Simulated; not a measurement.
# SeCs2As6, a composed functional: a self-consistent calculation at fixed positions

Program: an electronic-structure code (development build), plane waves with its own PAW datasets. The cell is a known structure type with other elements put in, at an estimated volume, with no exact symmetry. It was generated, and needn't be a real material.

## Input

Lengths are in Å, energies in eV and positions fractional. Keys for the starting density, mixing and convergence are left out.

```yaml
crystal:
  lattice:
    - [-0.00729019, 4.88284701, 4.86596776]
    - [4.89320002, 0.00141214, 4.85726543]
    - [4.93056487, 4.91150853, -0.03595271]
  atoms:
    - { symbol: Se, position: [0.006136, 0.993017, 0.995601] }
    - { symbol: Cs, position: [0.242078, 0.265722, 0.227945] }
    - { symbol: Cs, position: [0.751472, 0.755221, 0.739508] }
    - { symbol: As, position: [0.784639, 0.217552, 0.250008] }
    - { symbol: As, position: [0.225403, 0.754995, 0.24407] }
    - { symbol: As, position: [0.243223, 0.758193, 0.762033] }
    - { symbol: As, position: [0.761333, 0.250405, 0.769235] }
    - { symbol: As, position: [0.214274, 0.217334, 0.781] }
    - { symbol: As, position: [0.760206, 0.762828, 0.246508] }
kpoints:
  mp_grid: { grid: [3, 3, 3], shift: [0.0, 0.0, 0.0] }
magnetization:
  spin_polarized: false
scf:
  occupations: { method: fermi_dirac, width: 0.0356 }
  lower_state_search: "off"
hamiltonian:
  pseudopotentials: { kind: paw }
  xc: { exchange: r2scan, correlation: pbe }
basis:
  ecutwfc: 500
```

## Result

- Free energy: -46023.6490 eV per cell, -5113.7388 eV per atom (its zero depends on the PAW datasets)
- Energy extrapolated to zero smearing: -46023.6283 eV per cell
- Valence electrons: 124
- k-points at the start of the run: 14
- Spin: not polarised

Electrons near each atom are the smooth valence density's integral over a sphere (radii in Å: Se 1.40, Cs 1.40, As 1.40). The spheres may overlap, only waves up to 11 Å⁻¹ are summed, and the values aren't ionic charges.

| Atom | Electrons |
|---|---|
| Se 1 | 16.13 |
| Cs 2 | 6.77 |
| Cs 3 | 6.77 |
| As 4 | 13.89 |
| As 5 | 13.95 |
| As 6 | 13.94 |
| As 7 | 13.92 |
| As 8 | 14.17 |
| As 9 | 13.90 |

Long-wave Fourier components of the smooth valence density, as its integral over the cell times exp(-iG·r), in electrons:

| h k l | d, Å | Re | Im |
|---|---|---|---|
| 0 0 1 | 5.694 | 20.4 | 0.07 |
| 1 0 0 | 5.650 | 24.5 | -0.39 |
| 1 1 1 | 5.638 | 23.8 | 0.60 |
| 0 1 0 | 5.636 | 21.0 | 1.15 |
| 0 1 1 | 4.915 | 27.4 | -2.51 |
| 1 0 1 | 4.896 | 27.4 | -4.84 |
| 1 1 0 | 4.879 | 28.3 | -2.53 |
| 1 1 2 | 3.479 | -1.80 | 4.41 |
| 1 0 -1 | 3.479 | -1.28 | -2.04 |
| 0 1 -1 | 3.466 | -1.81 | -2.29 |
| 1 -1 0 | 3.458 | -1.41 | 2.24 |
| 1 2 1 | 3.447 | -1.30 | -2.94 |
| 2 1 1 | 3.447 | -0.62 | -5.78 |
| 0 1 2 | 2.975 | 10.7 | 0.55 |

This state isn't known to be the ground state.
